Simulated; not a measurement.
# SiAs, a composed functional: a self-consistent calculation at fixed positions

Program: an electronic-structure code (development build), plane waves with its own PAW datasets. The cell is a known structure type with other elements put in, then strained and with its atoms displaced. It was generated, and needn't be a real material.

## Input

Lengths are in Å, energies in eV and positions fractional. Keys for the starting density, mixing and convergence are left out.

```yaml
crystal:
  lattice:
    - [-0.006166, 2.825875, 2.833322]
    - [2.819432, -0.000144, 2.8273]
    - [2.815364, 2.815785, 0.003925]
  atoms:
    - { symbol: Si, position: [0.972535, 0.019177, 0.005687] }
    - { symbol: As, position: [0.203439, 0.216014, 0.281643] }
kpoints:
  mp_grid: { grid: [6, 6, 6], shift: [0.5, 0.5, 0.0] }
magnetization:
  spin_polarized: false
scf:
  occupations: { method: fermi_dirac }
  lower_state_search: "off"
hamiltonian:
  pseudopotentials: { kind: paw }
  xc: { exchange: r2scan, correlation: pbe }
basis:
  ecutwfc: 500
```

## Result

- Free energy: -5502.1500 eV per cell, -2751.0750 eV per atom (its zero depends on the PAW datasets)
- Energy extrapolated to zero smearing: -5502.1273 eV per cell
- Valence electrons: 19
- k-points at the start of the run: 108
- Spin: not polarised

Electrons near each atom are the smooth valence density's integral over a sphere (radii in Å: Si 1.40, As 1.40). The spheres may overlap, only waves up to 11 Å⁻¹ are summed, and the values aren't ionic charges.

| Atom | Electrons |
|---|---|
| Si 1 | 3.35 |
| As 2 | 14.24 |

Long-wave Fourier components of the smooth valence density, as its integral over the cell times exp(-iG·r), in electrons:

| h k l | d, Å | Re | Im |
|---|---|---|---|
| 1 0 0 | 3.269 | 4.31 | -9.93 |
| 0 1 0 | 3.259 | 3.50 | -10.5 |
| 1 1 1 | 3.259 | -1.94 | 10.1 |
| 0 0 1 | 3.253 | -0.81 | -10.4 |
| 1 1 0 | 2.828 | -7.60 | -4.66 |
| 1 0 1 | 2.821 | -8.77 | -0.80 |
| 0 1 1 | 2.821 | -8.81 | -0.28 |
| 2 1 1 | 2.001 | 5.91 | 4.03 |
| 1 -1 0 | 1.998 | 7.13 | 0.57 |
| 1 0 -1 | 1.998 | 6.29 | 3.36 |
| 1 2 1 | 1.996 | 6.19 | 3.53 |
| 0 1 -1 | 1.994 | 6.53 | 2.84 |
| 1 1 2 | 1.991 | 7.05 | 0.76 |
| 2 1 0 | 1.707 | -4.46 | 4.01 |

This state isn't known to be the ground state.
